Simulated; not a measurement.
# CuBr3Cs, PBE: a self-consistent calculation at fixed positions

Program: an electronic-structure code (development build), plane waves with its own PAW datasets. The cell is a known structure type with other elements put in, at an estimated volume. It was generated, and needn't be a real material.

## Input

Lengths are in Å, energies in eV and positions fractional. Keys for the starting density, mixing and convergence are left out.

```yaml
crystal:
  lattice:
    - [5.33145444, 0.0, 0.0]
    - [0.0, 5.33145444, 0.0]
    - [0.0, 0.0, 5.33145444]
  atoms:
    - { symbol: Cu, position: [0.0, 0.0, 0.0], spin: 1.0 }
    - { symbol: Br, position: [0.5, 0.0, 0.0] }
    - { symbol: Br, position: [0.0, 0.5, 0.0] }
    - { symbol: Br, position: [0.0, 0.0, 0.5] }
    - { symbol: Cs, position: [0.5, 0.5, 0.5] }
kpoints:
  mp_grid: { grid: [4, 4, 4], shift: [0.0, 0.0, 0.0] }
magnetization:
  spin_polarized: true
scf:
  occupations: { method: fermi_dirac }
hamiltonian:
  pseudopotentials: { kind: paw }
  xc: pbe
basis:
  ecutwfc: 420
```

## Result

- Free energy: -20649.9300 eV per cell, -4129.9860 eV per atom (its zero depends on the PAW datasets)
- Energy extrapolated to zero smearing: -20649.8738 eV per cell
- Valence electrons: 49
- k-points at the start of the run: 10
- Spin: collinear, with every site's spin moment under 0.01 μB

Electrons near each atom are the smooth valence density's integral over a sphere (radii in Å: Cu 1.40, Br 1.40, Cs 1.40). The spheres may overlap, only waves up to 11 Å⁻¹ are summed, and the values aren't ionic charges.

| Atom | Electrons |
|---|---|
| Cu 1 | 18.10 |
| Br 2 | 6.04 |
| Br 3 | 6.04 |
| Br 4 | 6.04 |
| Cs 5 | 6.70 |

Long-wave Fourier components of the smooth valence density, as the integral over the cell of the density times exp(-iG·r), in electrons:

| h k l | d, Å | Re | Im |
|---|---|---|---|
| 0 0 1 | 5.332 | 16.3 | 0.00 |
| 0 1 0 | 5.332 | 16.3 | 0.00 |
| 1 0 0 | 5.332 | 16.3 | 0.00 |
| 0 1 1 | 3.770 | 16.0 | 0.00 |
| 0 1 -1 | 3.770 | 16.0 | 0.00 |
| 1 0 1 | 3.770 | 16.0 | 0.00 |
| 1 0 -1 | 3.770 | 16.0 | 0.00 |
| 1 1 0 | 3.770 | 16.0 | 0.00 |
| 1 -1 0 | 3.770 | 16.0 | 0.00 |
| 1 1 1 | 3.078 | 2.52 | 0.00 |
| 1 1 -1 | 3.078 | 2.52 | 0.00 |
| 1 -1 1 | 3.078 | 2.52 | 0.00 |
| 1 -1 -1 | 3.078 | 2.52 | 0.00 |
| 0 0 2 | 2.666 | 22.5 | 0.00 |

This state isn't known to be the ground state.
